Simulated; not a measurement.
# Y2Au6, PBE: a self-consistent calculation at fixed positions

Program: an electronic-structure code (development build), plane waves with its own PAW datasets. The cell is a known structure type with other elements put in, at an estimated volume. It was generated, and needn't be a real material.

## Input

Lengths are in Å, energies in eV and positions fractional. Keys for the starting density, mixing and convergence are left out.

```yaml
crystal:
  lattice:
    - [6.049153, 0.0, 0.0]
    - [0.0, 4.957275, 0.0]
    - [0.0, 0.0, 5.077463]
  atoms:
    - { symbol: "Y", position: [0.0, 0.0, 0.655] }
    - { symbol: "Y", position: [0.5, 0.5, 0.345] }
    - { symbol: Au, position: [0.25, 0.0, 0.155] }
    - { symbol: Au, position: [0.75, 0.0, 0.155] }
    - { symbol: Au, position: [0.75, 0.5, 0.845] }
    - { symbol: Au, position: [0.25, 0.5, 0.845] }
    - { symbol: Au, position: [0.0, 0.5, 0.345] }
    - { symbol: Au, position: [0.5, 0.0, 0.655] }
kpoints:
  mp_grid: { grid: [3, 4, 4], shift: [0.5, 0.5, 0.0] }
magnetization:
  spin_polarized: false
scf:
  occupations: { method: fermi_dirac }
  lower_state_search: "off"
hamiltonian:
  pseudopotentials: { kind: paw }
  xc: pbe
basis:
  ecutwfc: 420
```

## Result

- Free energy: -86599.0505 eV per cell, -10824.8813 eV per atom (its zero depends on the PAW datasets)
- Energy extrapolated to zero smearing: -86599.0149 eV per cell
- Valence electrons: 136
- k-points at the start of the run: 12
- Spin: not polarised

Electrons near each atom are the smooth valence density's integral over a sphere (radii in Å: Y 1.40, Au 1.40). The spheres may overlap, only waves up to 11 Å⁻¹ are summed, and the values aren't ionic charges.

| Atom | Electrons |
|---|---|
| Y 1 | 8.97 |
| Y 2 | 8.97 |
| Au 3 | 17.91 |
| Au 4 | 17.91 |
| Au 5 | 17.91 |
| Au 6 | 17.91 |
| Au 7 | 17.90 |
| Au 8 | 17.90 |

Long-wave Fourier components of the smooth valence density, as its integral over the cell times exp(-iG·r), in electrons:

| h k l | d, Å | Re | Im |
|---|---|---|---|
| 0 0 1 | 5.077 | 8.67 | 0.00 |
| 1 0 1 | 3.889 | 0.00 | -12.1 |
| 1 0 -1 | 3.889 | 0.00 | 12.1 |
| 1 1 0 | 3.834 | -14.6 | 0.00 |
| 1 -1 0 | 3.834 | -14.6 | 0.00 |
| 0 1 1 | 3.547 | 0.00 | -11.8 |
| 0 1 -1 | 3.547 | 0.00 | 11.8 |
| 1 1 1 | 3.060 | 7.42 | 0.00 |
| 1 1 -1 | 3.060 | 7.42 | 0.00 |
| 1 -1 1 | 3.060 | 7.42 | 0.00 |
| 1 -1 -1 | 3.060 | 7.42 | 0.00 |
| 2 0 0 | 3.025 | -13.0 | 0.00 |
| 2 0 1 | 2.599 | -39.1 | 0.00 |
| 2 0 -1 | 2.599 | -39.1 | 0.00 |

This state isn't known to be the ground state.
